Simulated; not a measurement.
# Na4Ge2SrBa, PBEsol: a self-consistent calculation at fixed positions

Program: an electronic-structure code (development build), plane waves with its own PAW datasets. The cell is a crystal's, with a point defect. It was generated, and needn't be a real material.

## Input

Lengths are in Å, energies in eV and positions fractional. Keys for the starting density, mixing and convergence are left out.

```yaml
crystal:
  lattice:
    - [4.959808, -0.039315, 0.0146]
    - [-0.055986, 7.067271, 0.013512]
    - [0.019252, 0.012511, 6.539844]
  atoms:
    - { symbol: Na, position: [0.041274, 0.263629, 0.603193] }
    - { symbol: Na, position: [0.954862, 0.741177, 0.601559] }
    - { symbol: Na, position: [0.507482, 0.273897, 0.406082] }
    - { symbol: Na, position: [0.508372, 0.741003, 0.415757] }
    - { symbol: Ge, position: [0.007518, 0.524734, 0.326014] }
    - { symbol: Ge, position: [0.530138, 0.974649, 0.680106] }
    - { symbol: Sr, position: [0.998507, 0.975556, 0.071239] }
    - { symbol: Ba, position: [0.507964, 0.479336, 0.877483] }
kpoints:
  mp_grid: { grid: [4, 3, 3], shift: [0.0, 0.5, 0.5] }
magnetization:
  spin_polarized: false
scf:
  occupations: { method: fermi_dirac }
  lower_state_search: "off"
hamiltonian:
  pseudopotentials: { kind: paw }
  xc: pbesol
basis:
  ecutwfc: 420
```

## Result

- Free energy: -23764.5022 eV per cell, -2970.5628 eV per atom (its zero depends on the PAW datasets)
- Energy extrapolated to zero smearing: -23764.4660 eV per cell
- Valence electrons: 84
- k-points at the start of the run: 19
- Spin: not polarised

Electrons near each atom are the smooth valence density's integral over a sphere (radii in Å: Na 1.40, Ge 1.40, Sr 1.40, Ba 1.40). The spheres may overlap, only waves up to 11 Å⁻¹ are summed, and the values aren't ionic charges.

| Atom | Electrons |
|---|---|
| Na 1 | 8.46 |
| Na 2 | 8.58 |
| Na 3 | 8.41 |
| Na 4 | 8.55 |
| Ge 5 | 12.84 |
| Ge 6 | 12.83 |
| Sr 7 | 7.95 |
| Ba 8 | 7.36 |

Long-wave Fourier components of the smooth valence density, as its integral over the cell times exp(-iG·r), in electrons:

| h k l | d, Å | Re | Im |
|---|---|---|---|
| 0 1 0 | 7.067 | -2.53 | 4.45 |
| 0 0 1 | 6.540 | -25.9 | 3.18 |
| 1 0 0 | 4.959 | 0.34 | 3.07 |
| 0 1 1 | 4.809 | 5.03 | 12.8 |
| 0 1 -1 | 4.790 | 3.75 | -16.1 |
| 1 -1 0 | 4.090 | -6.21 | 0.92 |
| 1 1 0 | 4.029 | -14.6 | 3.88 |
| 1 0 1 | 3.963 | 0.15 | -11.1 |
| 1 0 -1 | 3.940 | 4.64 | 8.64 |
| 0 2 0 | 3.533 | 1.86 | 4.55 |
| 1 -1 1 | 3.472 | 8.79 | -0.60 |
| 1 -1 -1 | 3.464 | 17.8 | -4.34 |
| 1 1 1 | 3.441 | 21.5 | -3.07 |
| 1 1 -1 | 3.420 | 17.4 | 3.47 |

This state isn't known to be the ground state.
